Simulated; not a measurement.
# Pd4As4S3Mn, a composed functional: a self-consistent calculation at fixed positions

Program: an electronic-structure code (development build), plane waves with its own PAW datasets. The cell is a crystal's, with a point defect. It was generated, and needn't be a real material.

## Input

Lengths are in Å, energies in eV and positions fractional. Keys for the starting density, mixing and convergence are left out.

```yaml
crystal:
  lattice:
    - [6.030531, 0.018406, 0.011058]
    - [0.018406, 6.015342, 0.067494]
    - [0.011058, 0.067494, 5.793817]
  atoms:
    - { symbol: Pd, position: [0.007155, 0.0019, 0.00444] }
    - { symbol: Pd, position: [0.490951, 0.003152, 0.511821] }
    - { symbol: Pd, position: [0.494673, 0.504925, 0.986783] }
    - { symbol: Pd, position: [0.999264, 0.507465, 0.49731] }
    - { symbol: As, position: [0.620465, 0.61391, 0.628446] }
    - { symbol: As, position: [0.887877, 0.372624, 0.11081] }
    - { symbol: As, position: [0.119076, 0.883399, 0.389892] }
    - { symbol: As, position: [0.387297, 0.119746, 0.882846] }
    - { symbol: S, position: [0.395237, 0.40187, 0.399526] }
    - { symbol: Mn, position: [0.114693, 0.608957, 0.896406] }
    - { symbol: S, position: [0.880157, 0.10504, 0.60193] }
    - { symbol: S, position: [0.605191, 0.879523, 0.100976] }
kpoints:
  mp_grid: { grid: [3, 3, 3], shift: [0.0, 0.0, 0.5] }
magnetization:
  spin_polarized: false
scf:
  occupations: { method: fermi_dirac }
  lower_state_search: "off"
hamiltonian:
  pseudopotentials: { kind: paw }
  xc: { exchange: { b88: 0.77, pbe: 0.23 }, correlation: vwn5 }
basis:
  ecutwfc: 420
```

## Result

- Free energy: -54456.7296 eV per cell, -4538.0608 eV per atom (its zero depends on the PAW datasets)
- Energy extrapolated to zero smearing: -54456.5392 eV per cell
- Valence electrons: 165
- k-points at the start of the run: 14
- Spin: not polarised

Electrons near each atom are the smooth valence density's integral over a sphere (radii in Å: Pd 1.40, As 1.40, S 1.32, Mn 1.40). The spheres may overlap, only waves up to 11 Å⁻¹ are summed, and the values aren't ionic charges.

| Atom | Electrons |
|---|---|
| Pd 1 | 17.54 |
| Pd 2 | 17.51 |
| Pd 3 | 17.63 |
| Pd 4 | 17.50 |
| As 5 | 14.29 |
| As 6 | 14.26 |
| As 7 | 14.23 |
| As 8 | 14.25 |
| S 9 | 5.41 |
| Mn 10 | 14.50 |
| S 11 | 5.40 |
| S 12 | 5.40 |

Long-wave Fourier components of the smooth valence density, as its integral over the cell times exp(-iG·r), in electrons:

| h k l | d, Å | Re | Im |
|---|---|---|---|
| 1 0 0 | 6.030 | 6.22 | -7.58 |
| 0 1 0 | 6.014 | -6.78 | 5.77 |
| 0 0 1 | 5.793 | 7.47 | 8.56 |
| 1 1 0 | 4.271 | -0.54 | -8.44 |
| 1 -1 0 | 4.245 | -8.56 | -16.2 |
| 0 1 1 | 4.221 | -9.25 | -17.2 |
| 1 0 1 | 4.185 | 7.10 | -20.0 |
| 1 0 -1 | 4.170 | 2.14 | 11.4 |
| 0 1 -1 | 4.125 | -2.05 | -7.30 |
| 1 1 1 | 3.469 | 21.4 | -6.26 |
| 1 -1 -1 | 3.447 | 20.2 | -1.54 |
| 1 1 -1 | 3.407 | 30.8 | 15.6 |
| 1 -1 1 | 3.402 | 22.3 | 8.94 |
| 2 0 0 | 3.015 | 54.1 | -6.69 |

This state isn't known to be the ground state.
